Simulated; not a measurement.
# Na3Cl9Sb2, a composed functional: a self-consistent calculation at fixed positions

Program: an electronic-structure code (development build), plane waves with its own PAW datasets. The cell is a slab in vacuum. It was generated, and needn't be a real material.

## Input

Lengths are in Å, energies in eV and positions fractional. Keys for the starting density, mixing and convergence are left out.

```yaml
crystal:
  lattice:
    - [7.209489, 0.0, 0.0]
    - [3.726549, -6.265036, 0.0]
    - [0.0, 0.0, 24.88143966]
  atoms:
    - { symbol: Na, position: [0.328425, 0.310964, 0.53079695] }
    - { symbol: Na, position: [0.695363, 0.643221, 0.65399441] }
    - { symbol: Cl, position: [0.845709, 0.341738, 0.5229787] }
    - { symbol: Cl, position: [0.342531, 0.778366, 0.52870272] }
    - { symbol: Cl, position: [0.802235, 0.848608, 0.52583346] }
    - { symbol: Cl, position: [0.145303, 0.199134, 0.6583799] }
    - { symbol: Cl, position: [0.65199, 0.10732, 0.65640183] }
    - { symbol: Cl, position: [0.227992, 0.628032, 0.65836123] }
    - { symbol: Cl, position: [0.533133, 0.474795, 0.41367197] }
    - { symbol: Cl, position: [0.459788, 0.012247, 0.41540321] }
    - { symbol: Cl, position: [0.008741, 0.505714, 0.41257335] }
    - { symbol: Na, position: [0.006482, 0.973229, 0.41691459] }
    - { symbol: Sb, position: [0.324064, 0.348038, 0.3416201] }
    - { symbol: Sb, position: [0.693186, 0.659909, 0.48143513] }
kpoints:
  mp_grid: { grid: [3, 3, 1], shift: [0.5, 0.0, 0.0] }
magnetization:
  spin_polarized: false
scf:
  occupations: { method: fermi_dirac }
  lower_state_search: "off"
hamiltonian:
  pseudopotentials: { kind: paw }
  xc: { exchange: r2scan, correlation: pbe }
efield:
  axis: 3
  dipole_correction: true
basis:
  ecutwfc: 500
```

## Result

- Free energy: -27225.8057 eV per cell, -1944.7004 eV per atom (its zero depends on the PAW datasets)
- Energy extrapolated to zero smearing: -27225.6022 eV per cell
- Valence electrons: 120
- k-points at the start of the run: 5
- Spin: not polarised

Electrons near each atom are the smooth valence density's integral over a sphere (radii in Å: Na 1.40, Cl 1.28, Sb 1.40). The spheres may overlap, only waves up to 11 Å⁻¹ are summed, and the values aren't ionic charges.

| Atom | Electrons |
|---|---|
| Na 1 | 8.02 |
| Na 2 | 8.02 |
| Cl 3 | 6.34 |
| Cl 4 | 6.22 |
| Cl 5 | 6.35 |
| Cl 6 | 6.03 |
| Cl 7 | 6.03 |
| Cl 8 | 6.02 |
| Cl 9 | 6.21 |
| Cl 10 | 6.22 |
| Cl 11 | 6.26 |
| Na 12 | 8.02 |
| Sb 13 | 12.80 |
| Sb 14 | 13.25 |

Long-wave Fourier components of the smooth valence density, as its integral over the cell times exp(-iG·r), in electrons:

| h k l | d, Å | Re | Im |
|---|---|---|---|
| 0 0 1 | 24.881 | -94.0 | 0.68 |
| 0 0 2 | 12.441 | 37.7 | 5.30 |
| 0 0 3 | 8.294 | 5.26 | -15.7 |
| 1 1 0 | 6.301 | -17.2 | 1.79 |
| 0 1 0 | 6.265 | -16.5 | -0.17 |
| 0 0 4 | 6.220 | -9.83 | 20.4 |
| 1 0 0 | 6.196 | -11.5 | -0.51 |
| 1 1 1 | 6.108 | 21.5 | 4.96 |
| 1 1 -1 | 6.108 | 4.35 | 1.24 |
| 0 1 1 | 6.075 | 4.30 | -0.15 |
| 0 1 -1 | 6.075 | 19.8 | -8.15 |
| 1 0 1 | 6.013 | -0.71 | -1.79 |
| 1 0 -1 | 6.013 | 17.4 | -6.92 |
| 1 1 2 | 5.621 | -12.2 | -14.1 |

This state isn't known to be the ground state.
